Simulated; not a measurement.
# NBiCa3, LDA: a self-consistent calculation at fixed positions

Program: an electronic-structure code (development build), plane waves with its own PAW datasets. The cell is disordered. It was generated, and needn't be a real material.

## Input

Lengths are in Å, energies in eV and positions fractional. Keys for the starting density, mixing and convergence are left out.

```yaml
crystal:
  lattice:
    - [5.574034, -0.879508, 3.272767]
    - [-0.048985, 4.259871, -2.258785]
    - [-0.774366, 0.493012, 4.741407]
  atoms:
    - { symbol: "N", position: [0.762362, 0.569252, 0.718769] }
    - { symbol: Bi, position: [0.665908, 0.005348, 0.547558] }
    - { symbol: Ca, position: [0.151129, 0.962752, 0.770072] }
    - { symbol: Ca, position: [0.842406, 0.439646, 0.134659] }
    - { symbol: Ca, position: [0.386505, 0.686553, 0.060674] }
kpoints:
  mp_grid: { grid: [3, 4, 4], shift: [0.0, 0.5, 0.0] }
magnetization:
  spin_polarized: false
scf:
  occupations: { method: fermi_dirac, width: 0.0945 }
  lower_state_search: "off"
hamiltonian:
  pseudopotentials: { kind: paw }
  xc: lda
basis:
  ecutwfc: 420
```

## Result

- Free energy: -17777.5614 eV per cell, -3555.5123 eV per atom (its zero depends on the PAW datasets)
- Energy extrapolated to zero smearing: -17777.5030 eV per cell
- Valence electrons: 50
- k-points at the start of the run: 24
- Spin: not polarised

Electrons near each atom are the smooth valence density's integral over a sphere (radii in Å: N 1.02, Bi 1.40, Ca 1.40). The spheres may overlap, only waves up to 11 Å⁻¹ are summed, and the values aren't ionic charges.

| Atom | Electrons |
|---|---|
| N 1 | 4.54 |
| Bi 2 | 13.01 |
| Ca 3 | 8.52 |
| Ca 4 | 8.59 |
| Ca 5 | 8.56 |

Long-wave Fourier components of the smooth valence density, as its integral over the cell times exp(-iG·r), in electrons:

| h k l | d, Å | Re | Im |
|---|---|---|---|
| 1 0 0 | 5.901 | -2.84 | 10.3 |
| 0 0 1 | 4.359 | 1.20 | 6.48 |
| 0 1 0 | 4.315 | 4.36 | 7.11 |
| 1 -1 0 | 4.045 | -9.27 | 1.08 |
| 1 0 1 | 3.995 | 4.57 | -8.41 |
| 1 -1 1 | 3.909 | 6.45 | 2.46 |
| 0 1 -1 | 3.611 | -11.2 | -6.70 |
| 1 0 -1 | 3.162 | 1.00 | -10.0 |
| 1 1 0 | 3.105 | 2.49 | -7.88 |
| 2 -1 1 | 2.994 | 7.49 | -3.18 |
| 2 0 0 | 2.950 | -10.2 | -0.87 |
| 2 -1 0 | 2.817 | 1.72 | -18.2 |
| 2 0 1 | 2.772 | 14.8 | 8.69 |
| 0 1 1 | 2.712 | -12.7 | 11.8 |

This state isn't known to be the ground state.
